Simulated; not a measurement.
# IrO6CoSr2, r2SCAN +U: a self-consistent calculation at fixed positions

Program: an electronic-structure code (development build), plane waves with its own PAW datasets. The cell is a known structure type with other elements put in, at an estimated volume. It was generated, and needn't be a real material.

## Input

Lengths are in Å, energies in eV and positions fractional. Keys for the starting density, mixing and convergence are left out.

```yaml
crystal:
  lattice:
    - [0.0, 5.46839384, 0.0]
    - [5.46839384, 0.0, 0.0]
    - [2.73419642, 2.73419642, -3.8887741]
  atoms:
    - { symbol: Ir, position: [0.0, 0.0, 0.0], spin: 1.0 }
    - { symbol: O, position: [0.2466, 0.2466, 0.0], spin: 0.0 }
    - { symbol: O, position: [0.2466, 0.7534, 0.0], spin: 0.0 }
    - { symbol: O, position: [0.7534, 0.7534, 0.0], spin: 0.0 }
    - { symbol: O, position: [0.7534, 0.2466, 0.0], spin: 0.0 }
    - { symbol: Co, position: [0.5, 0.5, 0.0], spin: 3.0 }
    - { symbol: O, position: [0.2471, 0.2471, 0.5058], spin: 0.0 }
    - { symbol: O, position: [0.7529, 0.7529, 0.4942], spin: 0.0 }
    - { symbol: Sr, position: [0.75, 0.25, 0.5], spin: 0.0 }
    - { symbol: Sr, position: [0.25, 0.75, 0.5], spin: 0.0 }
kpoints:
  mp_grid: { grid: [4, 4, 5], shift: [0.0, 0.0, 0.0] }
magnetization:
  spin_polarized: true
  magnetic_field: 172.86
scf:
  occupations: { method: tetrahedron }
hamiltonian:
  pseudopotentials: { kind: paw }
  xc: r2scan
  hubbard:
    projectors: all-electron-ortho-atomic
    sites:
      - { species: Co, l: d, u_eff: 6.64 }
      - { species: Ir, l: d, u_eff: 1.04 }
basis:
  ecutwfc: 500
```

## Result

- Free energy: -27603.1466 eV per cell, -2760.3147 eV per atom (its zero depends on the PAW datasets)
- Valence electrons: 90
- k-points at the start of the run: 42 (the crystal's symmetry wasn't imposed)
- Spin: collinear
- Total spin moment of the cell: about 6.0 μB

Electrons near each atom are the smooth valence density's integral over a sphere (radii in Å: Ir 1.40, O 0.95, Co 1.39, Sr 1.40). The spheres may overlap, only waves up to 11 Å⁻¹ are summed, and the values aren't ionic charges. The spin moments are the program's own, from other spheres that don't overlap.

| Atom | Electrons | Spin moment, μB |
|---|---|---|
| Ir 1 | 17.05 | 1.19 |
| O 2 | 5.80 | 0.22 |
| O 3 | 5.80 | 0.22 |
| O 4 | 5.80 | 0.22 |
| O 5 | 5.80 | 0.22 |
| Co 6 | 17.22 | 2.64 |
| O 7 | 5.80 | 0.20 |
| O 8 | 5.80 | 0.20 |
| Sr 9 | 8.03 | 0.01 |
| Sr 10 | 8.03 | 0.01 |

Long-wave Fourier components of the smooth valence density, as the integral over the cell of the density times exp(-iG·r), in electrons:

| h k l | d, Å | Re | Im |
|---|---|---|---|
| 0 1 0 | 4.473 | -1.02 | 0.00 |
| 1 0 0 | 4.473 | -1.00 | 0.00 |
| 0 1 1 | 4.473 | -1.00 | 0.00 |
| 1 0 1 | 4.473 | -1.00 | 0.00 |
| 0 0 1 | 3.889 | 23.8 | 0.00 |
| 1 -1 0 | 3.867 | 23.8 | 0.00 |
| 1 1 1 | 3.867 | 23.8 | 0.00 |
| 1 1 0 | 2.742 | 20.4 | 0.00 |
| 1 -1 1 | 2.742 | 20.4 | 0.00 |
| 1 -1 -1 | 2.742 | 20.4 | 0.00 |
| 1 1 2 | 2.742 | 20.4 | 0.00 |
| 0 2 1 | 2.734 | 20.4 | 0.00 |
| 2 0 1 | 2.734 | 20.3 | 0.00 |
| 0 1 -1 | 2.343 | -3.63 | 0.00 |

This state isn't known to be the ground state.
